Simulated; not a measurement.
# TeK2Be6, r2SCAN: a self-consistent calculation at fixed positions

Program: an electronic-structure code (development build), plane waves with its own PAW datasets. The cell is a slab in vacuum. It was generated, and needn't be a real material.

## Input

Lengths are in Å, energies in eV and positions fractional. Keys for the starting density, mixing and convergence are left out.

```yaml
crystal:
  lattice:
    - [5.89597, 0.0, 0.0]
    - [2.992622, -5.120386, 0.0]
    - [0.0, 0.0, 16.049552]
  atoms:
    - { symbol: Te, position: [0.921093, 0.987726, 0.02851] }
    - { symbol: K, position: [0.927683, 0.970786, 0.272317] }
    - { symbol: K, position: [0.619721, 0.662289, 0.108314] }
    - { symbol: Be, position: [0.099554, 0.635203, 0.108833] }
    - { symbol: Be, position: [0.43862, 0.976689, 0.25275] }
    - { symbol: Be, position: [0.138576, 0.128305, 0.115776] }
    - { symbol: Be, position: [0.892516, 0.509134, 0.254122] }
    - { symbol: Be, position: [0.441656, 0.476395, 0.273039] }
    - { symbol: Be, position: [0.614049, 0.092817, 0.116393] }
kpoints:
  mp_grid: { grid: [4, 4, 1], shift: [0.0, 0.0, 0.0] }
magnetization:
  spin_polarized: false
scf:
  occupations: { method: fermi_dirac, width: 0.0207 }
  lower_state_search: "off"
hamiltonian:
  pseudopotentials: { kind: paw }
  xc: r2scan
basis:
  ecutwfc: 500
```

## Result

- Free energy: -10627.8883 eV per cell, -1180.8765 eV per atom (its zero depends on the PAW datasets)
- Energy extrapolated to zero smearing: -10627.8843 eV per cell
- Valence electrons: 46
- k-points at the start of the run: 10
- Spin: not polarised

Electrons near each atom are the smooth valence density's integral over a sphere (radii in Å: Te 1.40, K 1.40, Be 1.31). The spheres may overlap, only waves up to 11 Å⁻¹ are summed, and the values aren't ionic charges.

| Atom | Electrons |
|---|---|
| Te 1 | 14.42 |
| K 2 | 7.96 |
| K 3 | 8.03 |
| Be 4 | 1.60 |
| Be 5 | 1.29 |
| Be 6 | 1.56 |
| Be 7 | 1.26 |
| Be 8 | 1.18 |
| Be 9 | 1.80 |

Long-wave Fourier components of the smooth valence density, as its integral over the cell times exp(-iG·r), in electrons:

| h k l | d, Å | Re | Im |
|---|---|---|---|
| 0 0 1 | 16.050 | 24.9 | -26.5 |
| 0 0 2 | 8.025 | 3.27 | -15.2 |
| 0 0 3 | 5.350 | 9.31 | -5.99 |
| 1 1 0 | 5.129 | 13.3 | 4.84 |
| 0 1 0 | 5.120 | 16.0 | 7.56 |
| 1 0 0 | 5.090 | 12.0 | 12.9 |
| 1 1 1 | 4.886 | 9.17 | -3.05 |
| 1 1 -1 | 4.886 | 7.14 | 6.91 |
| 0 1 1 | 4.878 | 14.5 | -1.38 |
| 0 1 -1 | 4.878 | 5.08 | 11.1 |
| 1 0 1 | 4.852 | 13.4 | 4.41 |
| 1 0 -1 | 4.852 | 0.81 | 12.6 |
| 1 1 2 | 4.322 | 0.95 | 1.86 |
| 1 1 -2 | 4.322 | 9.14 | 2.15 |

This state isn't known to be the ground state.
